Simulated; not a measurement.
# LiBO4SiPd4Sc2Ga2, LDA: a self-consistent calculation at fixed positions

Program: an electronic-structure code (development build), plane waves with its own PAW datasets. The cell is a stack of two films. It was generated, and needn't be a real material.

## Input

Lengths are in Å, energies in eV and positions fractional. Keys for the starting density, mixing and convergence are left out.

```yaml
crystal:
  lattice:
    - [4.506093, -0.013489, 0.020478]
    - [2.265097, -4.050876, -0.013422]
    - [0.052817, 0.068311, 11.69554]
  atoms:
    - { symbol: Li, position: [0.087347, 0.263392, 0.142724] }
    - { symbol: B, position: [0.717436, 0.911992, 0.223022] }
    - { symbol: O, position: [0.49855, 0.905772, 0.067057] }
    - { symbol: O, position: [0.257876, 0.583917, 0.180859] }
    - { symbol: O, position: [0.811285, 0.292913, 0.298805] }
    - { symbol: O, position: [0.708334, 0.337459, 0.021294] }
    - { symbol: Si, position: [0.435248, 0.560112, 0.303485] }
    - { symbol: Pd, position: [0.948218, 0.893968, 0.642293] }
    - { symbol: Pd, position: [0.287043, 0.215008, 0.960729] }
    - { symbol: Pd, position: [0.276516, 0.244, 0.482927] }
    - { symbol: Pd, position: [0.628629, 0.555907, 0.786761] }
    - { symbol: Sc, position: [0.935995, 0.886023, 0.391213] }
    - { symbol: Sc, position: [0.284577, 0.212283, 0.716301] }
    - { symbol: Ga, position: [0.631729, 0.558515, 0.568774] }
    - { symbol: Ga, position: [0.981584, 0.862113, 0.878114] }
kpoints:
  mp_grid: { grid: [5, 5, 2], shift: [0.5, 0.0, 0.5] }
magnetization:
  spin_polarized: false
scf:
  occupations: { method: fermi_dirac, width: 0.0148 }
  lower_state_search: "off"
hamiltonian:
  pseudopotentials: { kind: paw }
  xc: lda
basis:
  ecutwfc: 420
```

## Result

- Free energy: -42147.4712 eV per cell, -2809.8314 eV per atom (its zero depends on the PAW datasets)
- Energy extrapolated to zero smearing: -42147.4693 eV per cell
- Valence electrons: 154
- k-points at the start of the run: 25
- Spin: not polarised

Electrons near each atom are the smooth valence density's integral over a sphere (radii in Å: Li 1.40, B 1.15, O 0.95, Si 1.40, Pd 1.40, Sc 1.40, Ga 1.40). The spheres may overlap, only waves up to 11 Å⁻¹ are summed, and the values aren't ionic charges.

| Atom | Electrons |
|---|---|
| Li 1 | 3.43 |
| B 2 | 2.18 |
| O 3 | 5.55 |
| O 4 | 5.65 |
| O 5 | 5.86 |
| O 6 | 5.32 |
| Si 7 | 5.90 |
| Pd 8 | 17.31 |
| Pd 9 | 17.55 |
| Pd 10 | 17.28 |
| Pd 11 | 17.28 |
| Sc 12 | 10.11 |
| Sc 13 | 9.68 |
| Ga 14 | 12.01 |
| Ga 15 | 11.80 |

Long-wave Fourier components of the smooth valence density, as its integral over the cell times exp(-iG·r), in electrons:

| h k l | d, Å | Re | Im |
|---|---|---|---|
| 0 0 1 | 11.695 | -7.08 | 28.0 |
| 0 0 2 | 5.847 | 9.37 | 2.22 |
| 0 1 0 | 4.044 | 1.48 | -9.17 |
| 1 1 0 | 3.946 | -2.32 | 3.04 |
| 1 0 0 | 3.926 | 1.84 | -4.08 |
| 0 0 3 | 3.898 | 3.28 | 3.94 |
| 0 1 -1 | 3.836 | 9.43 | -3.43 |
| 0 1 1 | 3.808 | -6.16 | -4.73 |
| 1 1 1 | 3.742 | 1.45 | -3.77 |
| 1 0 1 | 3.737 | -12.9 | -5.87 |
| 1 1 -1 | 3.737 | -9.31 | -4.87 |
| 1 0 -1 | 3.707 | -1.74 | -4.98 |
| 0 1 -2 | 3.344 | 3.44 | -22.7 |
| 0 1 2 | 3.308 | 14.4 | -16.4 |

This state isn't known to be the ground state.
